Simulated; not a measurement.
# SnErAu, r2SCAN: a self-consistent calculation at fixed positions

Program: an electronic-structure code (development build), plane waves with its own PAW datasets. The cell is strained, with displaced atoms. It was generated, and needn't be a real material.

## Input

Lengths are in Å, energies in eV and positions fractional. Keys for the starting density, mixing and convergence are left out.

```yaml
crystal:
  lattice:
    - [0.015151, 3.297005, 3.327429]
    - [3.340597, -0.006364, 3.348943]
    - [3.357596, 3.335518, -0.023362]
  atoms:
    - { symbol: Sn, position: [0.058322, 0.954464, 0.023683] }
    - { symbol: Er, position: [0.526225, 0.480873, 0.532412] }
    - { symbol: Au, position: [0.223848, 0.315677, 0.285995] }
kpoints:
  mp_grid: { grid: [5, 5, 5], shift: [0.5, 0.5, 0.5] }
magnetization:
  spin_polarized: false
scf:
  occupations: { method: fermi_dirac }
  lower_state_search: standard
hamiltonian:
  pseudopotentials: { kind: paw }
  xc: r2scan
basis:
  ecutwfc: 500
```

## Result

- Free energy: -31300.6509 eV per cell, -10433.5503 eV per atom (its zero depends on the PAW datasets)
- Energy extrapolated to zero smearing: -31300.4506 eV per cell
- Valence electrons: 55
- k-points at the start of the run: 63
- Spin: not polarised

Electrons near each atom are the smooth valence density's integral over a sphere (radii in Å: Sn 1.40, Er 1.40, Au 1.40). The spheres may overlap, only waves up to 11 Å⁻¹ are summed, and the values aren't ionic charges.

| Atom | Electrons |
|---|---|
| Sn 1 | 12.40 |
| Er 2 | 20.03 |
| Au 3 | 18.13 |

Long-wave Fourier components of the smooth valence density, as its integral over the cell times exp(-iG·r), in electrons:

| h k l | d, Å | Re | Im |
|---|---|---|---|
| 0 0 1 | 3.884 | -9.75 | -11.9 |
| 0 1 0 | 3.857 | -12.8 | -12.1 |
| 1 1 1 | 3.847 | -0.13 | 14.3 |
| 1 0 0 | 3.824 | -4.91 | -14.6 |
| 1 1 0 | 3.350 | 12.0 | 1.74 |
| 0 1 1 | 3.341 | 14.0 | 7.55 |
| 1 0 1 | 3.319 | 9.39 | -9.14 |
| 0 1 -1 | 2.374 | 26.3 | 4.88 |
| 1 1 2 | 2.366 | 23.8 | -13.5 |
| 1 0 -1 | 2.366 | 26.7 | 2.53 |
| 1 2 1 | 2.365 | 24.1 | -8.21 |
| 1 -1 0 | 2.344 | 24.0 | -2.34 |
| 2 1 1 | 2.342 | 24.7 | -11.1 |
| 1 1 -1 | 2.027 | -5.24 | -8.41 |

This state isn't known to be the ground state.
